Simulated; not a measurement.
# Si2Al2Sr3, PBE: a self-consistent calculation at fixed positions

Program: an electronic-structure code (development build), plane waves with its own PAW datasets. The cell is strained, with displaced atoms. It was generated, and needn't be a real material.

## Input

Lengths are in Å, energies in eV and positions fractional. Keys for the starting density, mixing and convergence are left out.

```yaml
crystal:
  lattice:
    - [0.108843, 0.046804, 4.697539]
    - [4.13848, -0.023064, 0.091812]
    - [1.961009, 9.703608, -2.210755]
  atoms:
    - { symbol: Si, position: [0.382391, 0.638776, 0.726839] }
    - { symbol: Si, position: [0.669502, 0.373612, 0.271519] }
    - { symbol: Al, position: [0.432213, 0.051643, 0.863459] }
    - { symbol: Al, position: [0.549123, 0.942309, 0.136044] }
    - { symbol: Sr, position: [0.97875, 0.515741, 0.000152] }
    - { symbol: Sr, position: [0.169597, 0.824495, 0.362299] }
    - { symbol: Sr, position: [0.824991, 0.154992, 0.633951] }
kpoints:
  mp_grid: { grid: [4, 5, 2], shift: [0.5, 0.5, 0.0] }
magnetization:
  spin_polarized: false
scf:
  occupations: { method: fermi_dirac, width: 0.015 }
  lower_state_search: "off"
hamiltonian:
  pseudopotentials: { kind: paw }
  xc: pbe
basis:
  ecutwfc: 420
```

## Result

- Free energy: -12981.8684 eV per cell, -1854.5526 eV per atom (its zero depends on the PAW datasets)
- Energy extrapolated to zero smearing: -12981.8665 eV per cell
- Valence electrons: 44
- k-points at the start of the run: 20
- Spin: not polarised

Electrons near each atom are the smooth valence density's integral over a sphere (radii in Å: Si 1.40, Al 1.40, Sr 1.40). The spheres may overlap, only waves up to 11 Å⁻¹ are summed, and the values aren't ionic charges.

| Atom | Electrons |
|---|---|
| Si 1 | 3.30 |
| Si 2 | 3.30 |
| Al 3 | 2.19 |
| Al 4 | 2.18 |
| Sr 5 | 8.06 |
| Sr 6 | 8.07 |
| Sr 7 | 8.06 |

Long-wave Fourier components of the smooth valence density, as its integral over the cell times exp(-iG·r), in electrons:

| h k l | d, Å | Re | Im |
|---|---|---|---|
| 0 0 1 | 9.737 | -0.38 | -0.15 |
| 0 0 2 | 4.868 | -0.41 | -0.11 |
| 1 0 0 | 4.583 | 7.29 | 1.36 |
| 1 0 -1 | 4.542 | 5.60 | 1.37 |
| 0 1 0 | 4.055 | -0.32 | 1.18 |
| 0 1 1 | 4.035 | -2.73 | 1.05 |
| 1 0 1 | 3.840 | -3.08 | -0.11 |
| 1 0 -2 | 3.768 | -2.60 | 0.32 |
| 0 1 -1 | 3.506 | -12.6 | -0.15 |
| 0 1 2 | 3.469 | -12.1 | -0.42 |
| 0 0 3 | 3.245 | 13.7 | 0.29 |
| 1 1 0 | 3.175 | 6.18 | -0.04 |
| 1 -1 -1 | 3.035 | 5.88 | -1.95 |
| 1 0 2 | 3.027 | 13.5 | 0.81 |

This state isn't known to be the ground state.
